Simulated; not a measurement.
# CuSb2Ti, PBE0: a self-consistent calculation at fixed positions

Program: an electronic-structure code (development build), plane waves with its own PAW datasets. The cell is a known structure type with other elements put in, then strained and with its atoms displaced. It was generated, and needn't be a real material.

## Input

Lengths are in Å, energies in eV and positions fractional. Keys for the starting density, mixing and convergence are left out.

```yaml
crystal:
  lattice:
    - [0.00013, 3.315116, 3.173689]
    - [3.154477, 0.044679, 3.12914]
    - [3.161843, 3.277933, 0.037314]
  atoms:
    - { symbol: Cu, position: [0.456395, 0.485598, 0.545084], spin: 1.0 }
    - { symbol: Sb, position: [0.738754, 0.756067, 0.756757] }
    - { symbol: Sb, position: [0.926685, 0.041992, 0.002522] }
    - { symbol: Ti, position: [0.25093, 0.270714, 0.220285], spin: 1.0 }
kpoints:
  mp_grid: { grid: [5, 5, 5], shift: [0, 0, 0] }
magnetization:
  spin_polarized: true
scf:
  occupations: { method: fermi_dirac, width: 0.0645 }
hamiltonian:
  pseudopotentials: { kind: paw }
  xc: pbe0
basis:
  ecutwfc: 420
```

## Result

- Free energy: -22095.6883 eV per cell, -5523.9221 eV per atom (its zero depends on the PAW datasets)
- Energy extrapolated to zero smearing: -22095.6862 eV per cell
- Valence electrons: 61
- k-points at the start of the run: 63
- Spin: collinear, with every site's spin moment under 0.01 μB

Electrons near each atom are the smooth valence density's integral over a sphere (radii in Å: Cu 1.40, Sb 1.40, Ti 1.40). The spheres may overlap, only waves up to 11 Å⁻¹ are summed, and the values aren't ionic charges.

| Atom | Electrons |
|---|---|
| Cu 1 | 18.78 |
| Sb 2 | 13.46 |
| Sb 3 | 13.69 |
| Ti 4 | 11.08 |

Long-wave Fourier components of the smooth valence density, as its integral over the cell times exp(-iG·r), in electrons:

| h k l | d, Å | Re | Im |
|---|---|---|---|
| 1 0 0 | 3.711 | -6.77 | 2.21 |
| 1 1 1 | 3.710 | -6.10 | -1.30 |
| 0 0 1 | 3.654 | -2.81 | 6.27 |
| 0 1 0 | 3.643 | -6.48 | -2.18 |
| 1 0 1 | 3.273 | 6.65 | 2.29 |
| 0 1 1 | 3.158 | 6.83 | -5.16 |
| 1 1 0 | 3.132 | 6.33 | 7.89 |
| 2 1 1 | 2.292 | 29.7 | 9.14 |
| 1 1 2 | 2.276 | 31.3 | -0.43 |
| 1 -1 0 | 2.270 | 29.6 | 8.18 |
| 0 1 -1 | 2.235 | 29.9 | 1.20 |
| 1 0 -1 | 2.226 | 28.2 | 9.27 |
| 1 2 1 | 2.221 | 30.9 | 0.81 |
| 2 1 2 | 1.974 | -5.70 | 3.79 |

This state isn't known to be the ground state.
